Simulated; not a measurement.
# O6I2Fe2In4, a composed functional: a self-consistent calculation at fixed positions

Program: an electronic-structure code (development build), plane waves with its own PAW datasets. The cell is a known structure type with other elements put in, then strained and with its atoms displaced. It was generated, and needn't be a real material.

## Input

Lengths are in Å, energies in eV and positions fractional. Keys for the starting density, mixing and convergence are left out.

```yaml
crystal:
  lattice:
    - [4.018578, -0.048008, 0.044699]
    - [-0.048008, 3.842441, -0.027461]
    - [0.172302, -0.105854, 15.300652]
  atoms:
    - { symbol: O, position: [0.749739, 0.25148, 0.217437] }
    - { symbol: O, position: [0.251932, 0.736333, 0.221585] }
    - { symbol: O, position: [0.248438, 0.763606, 0.784212] }
    - { symbol: O, position: [0.740143, 0.24607, 0.779501] }
    - { symbol: I, position: [0.734461, 0.736853, 0.413297] }
    - { symbol: I, position: [0.249732, 0.238036, 0.590513] }
    - { symbol: Fe, position: [0.748805, 0.747627, 0.196235] }
    - { symbol: Fe, position: [0.269268, 0.232909, 0.803886] }
    - { symbol: In, position: [0.251355, 0.254758, 0.322455] }
    - { symbol: In, position: [0.763828, 0.742764, 0.674833] }
    - { symbol: O, position: [0.74677, 0.767724, 0.068748] }
    - { symbol: O, position: [0.238358, 0.262978, 0.931895] }
    - { symbol: In, position: [0.256127, 0.246413, 0.09289] }
    - { symbol: In, position: [0.737842, 0.749185, 0.906728] }
kpoints:
  mp_grid: { grid: [5, 5, 2], shift: [0.0, 0.0, 0.0] }
magnetization:
  spin_polarized: false
scf:
  occupations: { method: fermi_dirac }
  lower_state_search: "off"
hamiltonian:
  pseudopotentials: { kind: paw }
  xc: { exchange: r2scan, correlation: pbe }
basis:
  ecutwfc: 500
```

## Result

- Free energy: -49877.9102 eV per cell, -3562.7079 eV per atom (its zero depends on the PAW datasets)
- Energy extrapolated to zero smearing: -49877.7618 eV per cell
- Valence electrons: 154
- k-points at the start of the run: 26
- Spin: not polarised

Electrons near each atom are the smooth valence density's integral over a sphere (radii in Å: O 0.95, I 1.40, Fe 1.40, In 1.40). The spheres may overlap, only waves up to 11 Å⁻¹ are summed, and the values aren't ionic charges.

| Atom | Electrons |
|---|---|
| O 1 | 5.66 |
| O 2 | 5.63 |
| O 3 | 5.67 |
| O 4 | 5.64 |
| I 5 | 15.14 |
| I 6 | 15.15 |
| Fe 7 | 16.09 |
| Fe 8 | 16.24 |
| In 9 | 11.20 |
| In 10 | 11.22 |
| O 11 | 5.53 |
| O 12 | 5.53 |
| In 13 | 11.05 |
| In 14 | 11.05 |

Long-wave Fourier components of the smooth valence density, as its integral over the cell times exp(-iG·r), in electrons:

| h k l | d, Å | Re | Im |
|---|---|---|---|
| 0 0 1 | 15.297 | 7.51 | 0.22 |
| 0 0 2 | 7.648 | -28.4 | -0.37 |
| 0 0 3 | 5.099 | -13.4 | 0.56 |
| 1 0 0 | 4.017 | -3.25 | 0.00 |
| 1 0 1 | 3.906 | 14.5 | -0.41 |
| 1 0 -1 | 3.864 | -15.5 | -0.09 |
| 0 1 0 | 3.841 | 0.79 | 0.02 |
| 0 0 4 | 3.824 | -13.9 | 0.26 |
| 0 1 -1 | 3.738 | -13.8 | -3.07 |
| 0 1 1 | 3.714 | 16.0 | 2.50 |
| 1 0 2 | 3.589 | 1.17 | -2.02 |
| 1 0 -2 | 3.524 | -0.38 | 3.11 |
| 0 1 -2 | 3.452 | -0.39 | 1.71 |
| 0 1 2 | 3.414 | -0.53 | -0.46 |

This state isn't known to be the ground state.
